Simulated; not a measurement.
# Re2Br11SK4, a composed functional: a self-consistent calculation at fixed positions

Program: an electronic-structure code (development build), plane waves with its own PAW datasets. The cell is a crystal's, with a point defect. It was generated, and needn't be a real material.

## Input

Lengths are in Å, energies in eV and positions fractional. Keys for the starting density, mixing and convergence are left out.

```yaml
crystal:
  lattice:
    - [-5.231406, 10.449902, 5.294283]
    - [5.150197, 0.003873, 5.205329]
    - [5.193863, 5.226076, -0.039793]
  atoms:
    - { symbol: Re, position: [0.979296, 0.000634, 0.034028] }
    - { symbol: Re, position: [0.507116, 0.502257, 0.968509] }
    - { symbol: Br, position: [0.372154, 0.620427, 0.231917] }
    - { symbol: Br, position: [0.878174, 0.112887, 0.241679] }
    - { symbol: Br, position: [0.121211, 0.883895, 0.219628] }
    - { symbol: Br, position: [0.616338, 0.378915, 0.232969] }
    - { symbol: Br, position: [0.11709, 0.882336, 0.785339] }
    - { symbol: Br, position: [0.616034, 0.397769, 0.742225] }
    - { symbol: Br, position: [0.389985, 0.608479, 0.742996] }
    - { symbol: Br, position: [0.866331, 0.114573, 0.774601] }
    - { symbol: Br, position: [0.117935, 0.387709, 0.746946] }
    - { symbol: Br, position: [0.612023, 0.871697, 0.76962] }
    - { symbol: Br, position: [0.385812, 0.169975, 0.239364] }
    - { symbol: S, position: [0.891406, 0.624769, 0.25234] }
    - { symbol: K, position: [0.123511, 0.352501, 0.286042] }
    - { symbol: K, position: [0.643981, 0.886432, 0.251467] }
    - { symbol: K, position: [0.3743, 0.135102, 0.743196] }
    - { symbol: K, position: [0.874068, 0.646189, 0.723725] }
kpoints:
  mp_grid: { grid: [2, 3, 3], shift: [0.5, 0.5, 0.5] }
magnetization:
  spin_polarized: false
scf:
  occupations: { method: fermi_dirac }
  lower_state_search: "off"
hamiltonian:
  pseudopotentials: { kind: paw }
  xc: { exchange: b88, correlation: lyp }
total_charge: 1
basis:
  ecutwfc: 420
```

## Result

- Free energy: -59627.4088 eV per cell, -3312.6338 eV per atom (its zero depends on the PAW datasets)
- Energy extrapolated to zero smearing: -59627.1334 eV per cell
- Valence electrons: 148
- k-points at the start of the run: 9
- Spin: not polarised

Electrons near each atom are the smooth valence density's integral over a sphere (radii in Å: Re 1.40, Br 1.40, S 1.32, K 1.40). The spheres may overlap, only waves up to 11 Å⁻¹ are summed, and the values aren't ionic charges.

| Atom | Electrons |
|---|---|
| Re 1 | 13.57 |
| Re 2 | 13.67 |
| Br 3 | 6.06 |
| Br 4 | 6.34 |
| Br 5 | 6.10 |
| Br 6 | 6.10 |
| Br 7 | 6.08 |
| Br 8 | 6.23 |
| Br 9 | 6.14 |
| Br 10 | 6.08 |
| Br 11 | 6.01 |
| Br 12 | 6.09 |
| Br 13 | 6.14 |
| S 14 | 5.09 |
| K 15 | 7.78 |
| K 16 | 7.78 |
| K 17 | 7.78 |
| K 18 | 7.78 |

Long-wave Fourier components of the smooth valence density, as its integral over the cell times exp(-iG·r), in electrons:

| h k l | d, Å | Re | Im |
|---|---|---|---|
| 1 0 0 | 12.124 | -0.66 | 2.50 |
| 1 0 1 | 6.309 | -1.04 | -3.99 |
| 0 1 0 | 6.290 | 0.10 | -1.20 |
| 0 1 1 | 6.245 | 1.17 | -4.61 |
| 2 0 0 | 6.062 | 28.6 | 1.38 |
| 0 0 1 | 6.061 | 26.4 | 0.56 |
| 1 1 1 | 5.999 | 33.5 | -0.45 |
| 1 -1 0 | 5.994 | 31.7 | 2.10 |
| 1 1 0 | 5.247 | 17.6 | 5.11 |
| 2 0 1 | 5.224 | 16.3 | 2.53 |
| 1 -1 -1 | 5.192 | 14.9 | 0.62 |
| 1 0 -1 | 4.827 | -0.83 | 7.37 |
| 2 1 1 | 4.793 | -1.05 | -0.62 |
| 2 -1 0 | 4.767 | -3.27 | 3.44 |

This state isn't known to be the ground state.
